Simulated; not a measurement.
# ClLuO4Bi2, PBE: a self-consistent calculation at fixed positions

Program: an electronic-structure code (development build), plane waves with its own PAW datasets. The cell is strained, with displaced atoms. It was generated, and needn't be a real material.

## Input

Lengths are in Å, energies in eV and positions fractional. Keys for the starting density, mixing and convergence are left out.

```yaml
crystal:
  lattice:
    - [3.860768, -0.007165, -0.018785]
    - [-0.007165, 3.879245, 0.104984]
    - [-0.043514, 0.243183, 8.976425]
  atoms:
    - { symbol: Cl, position: [0.989924, 0.990067, 0.476048] }
    - { symbol: Lu, position: [0.998578, 0.99674, 0.990239] }
    - { symbol: O, position: [0.522438, 0.965414, 0.842008] }
    - { symbol: O, position: [0.047917, 0.502786, 0.860384] }
    - { symbol: O, position: [0.55613, 0.004257, 0.15591] }
    - { symbol: O, position: [0.031573, 0.516805, 0.158134] }
    - { symbol: Bi, position: [0.434708, 0.512255, 0.710806] }
    - { symbol: Bi, position: [0.441298, 0.469952, 0.275179] }
kpoints:
  mp_grid: { grid: [5, 5, 2], shift: [0.0, 0.0, 0.0] }
magnetization:
  spin_polarized: false
scf:
  occupations: { method: fermi_dirac }
  lower_state_search: "off"
hamiltonian:
  pseudopotentials: { kind: paw }
  xc: pbe
basis:
  ecutwfc: 420
```

## Result

- Free energy: -42879.4401 eV per cell, -5359.9300 eV per atom (its zero depends on the PAW datasets)
- Energy extrapolated to zero smearing: -42879.4400 eV per cell
- Valence electrons: 86
- k-points at the start of the run: 26
- Spin: not polarised

Electrons near each atom are the smooth valence density's integral over a sphere (radii in Å: Cl 1.28, Lu 1.40, O 0.95, Bi 1.40). The spheres may overlap, only waves up to 11 Å⁻¹ are summed, and the values aren't ionic charges.

| Atom | Electrons |
|---|---|
| Cl 1 | 6.19 |
| Lu 2 | 22.93 |
| O 3 | 5.68 |
| O 4 | 5.74 |
| O 5 | 5.68 |
| O 6 | 5.79 |
| Bi 7 | 12.78 |
| Bi 8 | 13.01 |

Long-wave Fourier components of the smooth valence density, as its integral over the cell times exp(-iG·r), in electrons:

| h k l | d, Å | Re | Im |
|---|---|---|---|
| 0 0 1 | 8.966 | 25.1 | -0.21 |
| 0 0 2 | 4.483 | -1.63 | 2.66 |
| 0 1 0 | 3.875 | 4.78 | 1.21 |
| 1 0 0 | 3.861 | 6.11 | -6.88 |
| 0 1 1 | 3.629 | 14.9 | 1.92 |
| 1 0 -1 | 3.558 | 16.9 | 0.98 |
| 1 0 1 | 3.534 | 19.8 | 1.23 |
| 0 1 -1 | 3.489 | 20.6 | 0.24 |
| 0 1 2 | 3.013 | 33.9 | 4.80 |
| 0 0 3 | 2.989 | 5.27 | 4.11 |
| 1 0 -2 | 2.939 | 33.2 | 1.12 |
| 1 0 2 | 2.912 | 34.3 | 9.38 |
| 0 1 -2 | 2.856 | 32.4 | -2.91 |
| 1 -1 0 | 2.740 | 16.3 | 8.81 |

This state isn't known to be the ground state.
